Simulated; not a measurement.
# C4Au8, PBE: a self-consistent calculation at fixed positions

Program: an electronic-structure code (development build), plane waves with its own PAW datasets. The cell is a known structure type with other elements put in, at an estimated volume. It was generated, and needn't be a real material.

## Input

Lengths are in Å, energies in eV and positions fractional. Keys for the starting density, mixing and convergence are left out.

```yaml
crystal:
  lattice:
    - [5.015639, 0.0, 0.0]
    - [0.0, 6.382096, 0.0]
    - [0.0, 0.0, 5.518792]
  atoms:
    - { symbol: C, position: [0.0, 0.375, 0.25] }
    - { symbol: C, position: [0.5, 0.125, 0.75] }
    - { symbol: C, position: [0.0, 0.625, 0.75] }
    - { symbol: C, position: [0.5, 0.875, 0.25] }
    - { symbol: Au, position: [0.245, 0.125, 0.083] }
    - { symbol: Au, position: [0.255, 0.375, 0.583] }
    - { symbol: Au, position: [0.745, 0.375, 0.917] }
    - { symbol: Au, position: [0.755, 0.125, 0.417] }
    - { symbol: Au, position: [0.755, 0.875, 0.917] }
    - { symbol: Au, position: [0.745, 0.625, 0.417] }
    - { symbol: Au, position: [0.255, 0.625, 0.083] }
    - { symbol: Au, position: [0.245, 0.875, 0.583] }
kpoints:
  mp_grid: { grid: [4, 3, 3], shift: [0.0, 0.0, 0.0] }
magnetization:
  spin_polarized: false
scf:
  occupations: { method: fermi_dirac }
  lower_state_search: "off"
hamiltonian:
  pseudopotentials: { kind: paw }
  xc: pbe
basis:
  ecutwfc: 420
```

## Result

- Free energy: -106181.5090 eV per cell, -8848.4591 eV per atom (its zero depends on the PAW datasets)
- Energy extrapolated to zero smearing: -106181.3848 eV per cell
- Valence electrons: 168
- k-points at the start of the run: 12
- Spin: not polarised

Electrons near each atom are the smooth valence density's integral over a sphere (radii in Å: C 1.06, Au 1.40). The spheres may overlap, only waves up to 11 Å⁻¹ are summed, and the values aren't ionic charges.

| Atom | Electrons |
|---|---|
| C 1 | 3.67 |
| C 2 | 3.67 |
| C 3 | 3.67 |
| C 4 | 3.67 |
| Au 5 | 17.92 |
| Au 6 | 17.92 |
| Au 7 | 17.92 |
| Au 8 | 17.92 |
| Au 9 | 17.92 |
| Au 10 | 17.92 |
| Au 11 | 17.92 |
| Au 12 | 17.92 |

Long-wave Fourier components of the smooth valence density, as its integral over the cell times exp(-iG·r), in electrons:

| h k l | d, Å | Re | Im |
|---|---|---|---|
| 1 1 0 | 3.943 | -5.48 | 0.00 |
| 1 -1 0 | 3.943 | -5.48 | 0.00 |
| 1 1 1 | 3.209 | -7.86 | 0.00 |
| 1 1 -1 | 3.209 | 7.86 | 0.00 |
| 1 -1 1 | 3.209 | 7.86 | 0.00 |
| 1 -1 -1 | 3.209 | -7.86 | 0.00 |
| 0 2 1 | 2.763 | -34.8 | 0.00 |
| 0 2 -1 | 2.763 | 34.8 | 0.00 |
| 0 0 2 | 2.759 | 35.2 | 0.00 |
| 2 0 0 | 2.508 | -70.6 | 0.00 |
| 1 2 1 | 2.420 | -64.5 | 0.00 |
| 1 2 -1 | 2.420 | -64.5 | 0.00 |
| 1 -2 1 | 2.420 | 64.5 | 0.00 |
| 1 -2 -1 | 2.420 | 64.5 | 0.00 |

This state isn't known to be the ground state.
